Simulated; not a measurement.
# LuNaS2, PBE: a self-consistent calculation at fixed positions

Program: an electronic-structure code (development build), plane waves with its own PAW datasets. The cell is a slab in vacuum. It was generated, and needn't be a real material.

## Input

Lengths are in Å, energies in eV and positions fractional. Keys for the starting density, mixing and convergence are left out.

```yaml
crystal:
  lattice:
    - [3.725656, 0.0, 0.0]
    - [-1.839898, 6.830092, 0.0]
    - [0.0, 0.0, 18.79606702]
  atoms:
    - { symbol: Lu, position: [0.850088, 0.453694, 0.54777774] }
    - { symbol: Na, position: [0.186796, 0.960927, 0.45222227] }
    - { symbol: S, position: [0.441825, 0.662768, 0.47528712] }
    - { symbol: S, position: [0.319247, 0.182204, 0.54605243] }
kpoints:
  mp_grid: { grid: [5, 3, 1], shift: [0.0, 0.5, 0.0] }
magnetization:
  spin_polarized: false
scf:
  occupations: { method: fermi_dirac }
  lower_state_search: "off"
hamiltonian:
  pseudopotentials: { kind: paw }
  xc: pbe
efield:
  axis: 3
  dipole_correction: true
  amplitude: 0.276
basis:
  ecutwfc: 420
```

## Result

- Free energy: -18026.7654 eV per cell, -4506.6914 eV per atom (its zero depends on the PAW datasets)
- Energy extrapolated to zero smearing: -18026.7652 eV per cell
- Valence electrons: 46
- k-points at the start of the run: 8
- Spin: not polarised

Electrons near each atom are the smooth valence density's integral over a sphere (radii in Å: Lu 1.40, Na 1.40, S 1.32). The spheres may overlap, only waves up to 11 Å⁻¹ are summed, and the values aren't ionic charges.

| Atom | Electrons |
|---|---|
| Lu 1 | 22.87 |
| Na 2 | 8.43 |
| S 3 | 5.31 |
| S 4 | 5.43 |

Long-wave Fourier components of the smooth valence density, as its integral over the cell times exp(-iG·r), in electrons:

| h k l | d, Å | Re | Im |
|---|---|---|---|
| 0 0 1 | 18.796 | -43.6 | 5.38 |
| 0 0 2 | 9.398 | 36.9 | -9.86 |
| 0 1 0 | 6.830 | -14.3 | -4.79 |
| 0 1 1 | 6.419 | 18.2 | -2.97 |
| 0 1 -1 | 6.419 | 8.95 | 11.7 |
| 0 0 3 | 6.265 | -27.1 | 12.8 |
| 0 1 2 | 5.525 | -20.1 | 10.6 |
| 0 1 -2 | 5.525 | -3.15 | -17.1 |
| 0 0 4 | 4.699 | 16.0 | -13.8 |
| 0 1 3 | 4.617 | 19.7 | -16.9 |
| 0 1 -3 | 4.617 | -2.28 | 20.4 |
| 0 1 4 | 3.871 | -17.2 | 21.3 |
| 0 1 -4 | 3.871 | 6.70 | -21.5 |
| 0 0 5 | 3.759 | -5.11 | 13.2 |

This state isn't known to be the ground state.
